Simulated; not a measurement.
# Gd3Pd7P4, PBE: a self-consistent calculation at fixed positions

Program: an electronic-structure code (development build), plane waves with its own PAW datasets. The cell matches entry 8102941 of the Crystallography Open Database, at 1.028 times its volume per atom.

## Input

Lengths are in Å, energies in eV and positions fractional. Keys for the starting density, mixing and convergence are left out.

```yaml
crystal:
  lattice:
    - [0.0, 4.03528, 0.0]
    - [7.74362, -2.01764, 0.0]
    - [-2.195358, 2.01764, -7.675901]
  atoms:
    - { symbol: Gd, position: [0.68046, 0.67724, 0.31632] }
    - { symbol: Gd, position: [0.31954, 0.32276, 0.68368] }
    - { symbol: Gd, position: [0.0, 0.0, 0.0] }
    - { symbol: Pd, position: [0.50957, 0.28296, 0.26382] }
    - { symbol: Pd, position: [0.49043, 0.71704, 0.73618] }
    - { symbol: Pd, position: [0.30562, 0.9714, 0.36016] }
    - { symbol: Pd, position: [0.69438, 0.0286, 0.63984] }
    - { symbol: Pd, position: [0.1664, 0.42037, 0.08757] }
    - { symbol: Pd, position: [0.8336, 0.57963, 0.91243] }
    - { symbol: Pd, position: [0.0, 0.5, 0.5] }
    - { symbol: P, position: [0.34016, 0.74452, 0.0642] }
    - { symbol: P, position: [0.65984, 0.25548, 0.9358] }
    - { symbol: P, position: [0.10537, 0.81874, 0.608] }
    - { symbol: P, position: [0.89463, 0.18126, 0.392] }
kpoints:
  mp_grid: { grid: [5, 3, 3], shift: [0.5, 0.5, 0.5] }
magnetization:
  spin_polarized: false
scf:
  occupations: { method: fermi_dirac }
  lower_state_search: "off"
hamiltonian:
  pseudopotentials: { kind: paw }
  xc: pbe
basis:
  ecutwfc: 420
```

## Result

- Free energy: -79821.6785 eV per cell, -5701.5485 eV per atom (its zero depends on the PAW datasets)
- Energy extrapolated to zero smearing: -79820.3487 eV per cell
- Valence electrons: 200
- k-points at the start of the run: 23
- Spin: not polarised

Electrons near each atom are the smooth valence density's integral over a sphere (radii in Å: Gd 1.40, Pd 1.40, P 1.39). The spheres may overlap, only waves up to 11 Å⁻¹ are summed, and the values aren't ionic charges.

| Atom | Electrons |
|---|---|
| Gd 1 | 15.91 |
| Gd 2 | 15.91 |
| Gd 3 | 15.85 |
| Pd 4 | 17.43 |
| Pd 5 | 17.43 |
| Pd 6 | 17.43 |
| Pd 7 | 17.43 |
| Pd 8 | 17.42 |
| Pd 9 | 17.42 |
| Pd 10 | 17.46 |
| P 11 | 4.71 |
| P 12 | 4.71 |
| P 13 | 4.80 |
| P 14 | 4.80 |

Long-wave Fourier components of the smooth valence density, as its integral over the cell times exp(-iG·r), in electrons:

| h k l | d, Å | Re | Im |
|---|---|---|---|
| 0 0 1 | 7.676 | -8.14 | 0.00 |
| 0 1 0 | 7.445 | -14.9 | 0.00 |
| 0 1 -1 | 6.276 | 1.61 | 0.00 |
| 0 1 1 | 4.733 | -19.5 | 0.00 |
| 0 1 -2 | 3.873 | 16.5 | 0.00 |
| 1 0 0 | 3.842 | -5.99 | 0.00 |
| 1 -1 1 | 3.842 | -5.99 | 0.00 |
| 0 0 2 | 3.838 | -5.45 | 0.00 |
| 0 2 -1 | 3.783 | -8.15 | 0.00 |
| 0 2 0 | 3.723 | 17.3 | 0.00 |
| 1 0 1 | 3.712 | 7.80 | 0.00 |
| 1 -1 0 | 3.712 | 7.80 | 0.00 |
| 1 0 -1 | 3.213 | 24.9 | 0.00 |
| 1 -1 2 | 3.213 | 24.9 | 0.00 |

This state isn't known to be the ground state.
